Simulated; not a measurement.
# Si2S2Zr2, HSE06: a self-consistent calculation at fixed positions

Program: an electronic-structure code (development build), plane waves with its own PAW datasets. The cell is strained, with displaced atoms. It was generated, and needn't be a real material.

## Input

Lengths are in Å, energies in eV and positions fractional. Keys for the starting density, mixing and convergence are left out.

```yaml
crystal:
  lattice:
    - [3.528166, 0.020674, 0.012626]
    - [0.020674, 3.526503, 0.001387]
    - [0.028701, 0.003154, 8.062091]
  atoms:
    - { symbol: Si, position: [0.96891, 0.005203, 0.999698] }
    - { symbol: Si, position: [0.49845, 0.505868, 0.004494] }
    - { symbol: S, position: [0.990212, 0.503132, 0.613811] }
    - { symbol: S, position: [0.477014, 0.008171, 0.374319] }
    - { symbol: Zr, position: [0.986136, 0.495559, 0.257764] }
    - { symbol: Zr, position: [0.478688, 0.992202, 0.724298] }
kpoints:
  mp_grid: { grid: [3, 3, 1], shift: [0, 0, 0] }
magnetization:
  spin_polarized: false
scf:
  occupations: { method: fermi_dirac, width: 0.0405 }
hamiltonian:
  pseudopotentials: { kind: paw }
  xc: hse06
basis:
  ecutwfc: 420
```

## Result

The hybrid ran on the mesh above. Its free energy and density were then corrected to a 5×5×3 mesh, by adding the change that a PBE run showed between the two meshes.

- Free energy: -11457.7325 eV per cell, -1909.6221 eV per atom (its zero depends on the PAW datasets)
- Valence electrons: 44
- k-points at the start of the run: 5
- Spin: not polarised

Electrons near each atom are the smooth valence density's integral over a sphere (radii in Å: Si 1.40, S 1.32, Zr 1.40). The spheres may overlap, only waves up to 11 Å⁻¹ are summed, and the values aren't ionic charges.

| Atom | Electrons |
|---|---|
| Si 1 | 3.71 |
| Si 2 | 3.71 |
| S 3 | 5.51 |
| S 4 | 5.50 |
| Zr 5 | 10.12 |
| Zr 6 | 10.02 |

Long-wave Fourier components of the smooth valence density, as its integral over the cell times exp(-iG·r), in electrons:

| h k l | d, Å | Re | Im |
|---|---|---|---|
| 0 0 1 | 8.062 | -3.26 | -0.52 |
| 0 0 2 | 4.031 | -10.7 | -1.79 |
| 1 0 0 | 3.528 | 0.06 | -0.29 |
| 0 1 0 | 3.526 | -0.04 | 0.05 |
| 1 0 1 | 3.240 | 1.50 | -7.97 |
| 0 1 1 | 3.232 | -1.22 | 8.65 |
| 0 1 -1 | 3.230 | 0.07 | -8.60 |
| 1 0 -1 | 3.224 | -0.45 | 9.02 |
| 0 0 3 | 2.687 | 7.04 | 0.74 |
| 1 0 2 | 2.664 | 0.21 | -1.75 |
| 0 1 2 | 2.655 | 0.19 | 2.12 |
| 0 1 -2 | 2.653 | -0.30 | -2.28 |
| 1 0 -2 | 2.645 | -0.15 | 2.46 |
| 1 1 0 | 2.509 | -11.6 | -1.54 |

This state isn't known to be the ground state.
